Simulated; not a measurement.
# O6B2Tl6, PBE: a self-consistent calculation at fixed positions

Program: an electronic-structure code (development build), plane waves with its own PAW datasets. The cell is strained, with displaced atoms. It was generated, and needn't be a real material.

## Input

Lengths are in Å, energies in eV and positions fractional. Keys for the starting density, mixing and convergence are left out.

```yaml
crystal:
  lattice:
    - [9.248631, -0.000997, 0.011649]
    - [-4.625178, 7.970895, -0.035289]
    - [0.004741, -0.013847, 3.761937]
  atoms:
    - { symbol: O, position: [0.573973, 0.16162, 0.248423] }
    - { symbol: O, position: [0.408715, 0.567547, 0.752486] }
    - { symbol: O, position: [0.845321, 0.416347, 0.257282] }
    - { symbol: O, position: [0.424074, 0.832259, 0.764974] }
    - { symbol: O, position: [0.586293, 0.429453, 0.261553] }
    - { symbol: O, position: [0.16085, 0.59073, 0.754207] }
    - { symbol: B, position: [0.668391, 0.329884, 0.253094] }
    - { symbol: B, position: [0.330716, 0.667971, 0.754006] }
    - { symbol: Tl, position: [0.298547, 0.355369, 0.248247] }
    - { symbol: Tl, position: [0.943033, 0.29785, 0.749086] }
    - { symbol: Tl, position: [0.64402, 0.937143, 0.243109] }
    - { symbol: Tl, position: [0.713835, 0.648681, 0.760073] }
    - { symbol: Tl, position: [0.058832, 0.706807, 0.236032] }
    - { symbol: Tl, position: [0.355821, 0.054369, 0.747843] }
kpoints:
  mp_grid: { grid: [3, 3, 5], shift: [0.5, 0.0, 0.0] }
magnetization:
  spin_polarized: false
scf:
  occupations: { method: fermi_dirac }
  lower_state_search: "off"
hamiltonian:
  pseudopotentials: { kind: paw }
  xc: pbe
basis:
  ecutwfc: 420
```

## Result

- Free energy: -72384.7983 eV per cell, -5170.3427 eV per atom (its zero depends on the PAW datasets)
- Energy extrapolated to zero smearing: -72384.7982 eV per cell
- Valence electrons: 120
- k-points at the start of the run: 23
- Spin: not polarised

Electrons near each atom are the smooth valence density's integral over a sphere (radii in Å: O 0.95, B 1.15, Tl 1.40). The spheres may overlap, only waves up to 11 Å⁻¹ are summed, and the values aren't ionic charges.

| Atom | Electrons |
|---|---|
| O 1 | 5.84 |
| O 2 | 5.75 |
| O 3 | 5.77 |
| O 4 | 5.87 |
| O 5 | 5.74 |
| O 6 | 5.83 |
| B 7 | 5.03 |
| B 8 | 5.49 |
| Tl 9 | 11.20 |
| Tl 10 | 11.20 |
| Tl 11 | 11.19 |
| Tl 12 | 11.18 |
| Tl 13 | 11.20 |
| Tl 14 | 11.20 |

Long-wave Fourier components of the smooth valence density, as the integral over the cell of the density times exp(-iG·r), in electrons:

| h k l | d, Å | Re | Im |
|---|---|---|---|
| 1 -1 0 | 8.000 | -15.9 | -0.35 |
| 1 0 0 | 7.999 | -15.1 | -0.28 |
| 0 1 0 | 7.970 | -16.0 | 1.06 |
| 2 -1 0 | 4.624 | -12.3 | 0.00 |
| 1 -2 0 | 4.608 | -13.3 | 0.10 |
| 1 1 0 | 4.607 | -13.2 | 0.42 |
| 2 -2 0 | 4.000 | -1.56 | -0.10 |
| 2 0 0 | 3.999 | -1.68 | 1.40 |
| 0 2 0 | 3.985 | -2.09 | 0.94 |
| 0 0 1 | 3.762 | 1.71 | 0.04 |
| 1 -1 1 | 3.412 | -12.0 | -0.21 |
| 0 1 -1 | 3.412 | 12.2 | 2.02 |
| 1 0 -1 | 3.406 | -11.9 | -0.88 |
| 1 0 1 | 3.402 | 11.9 | 0.31 |

This state isn't known to be the ground state.
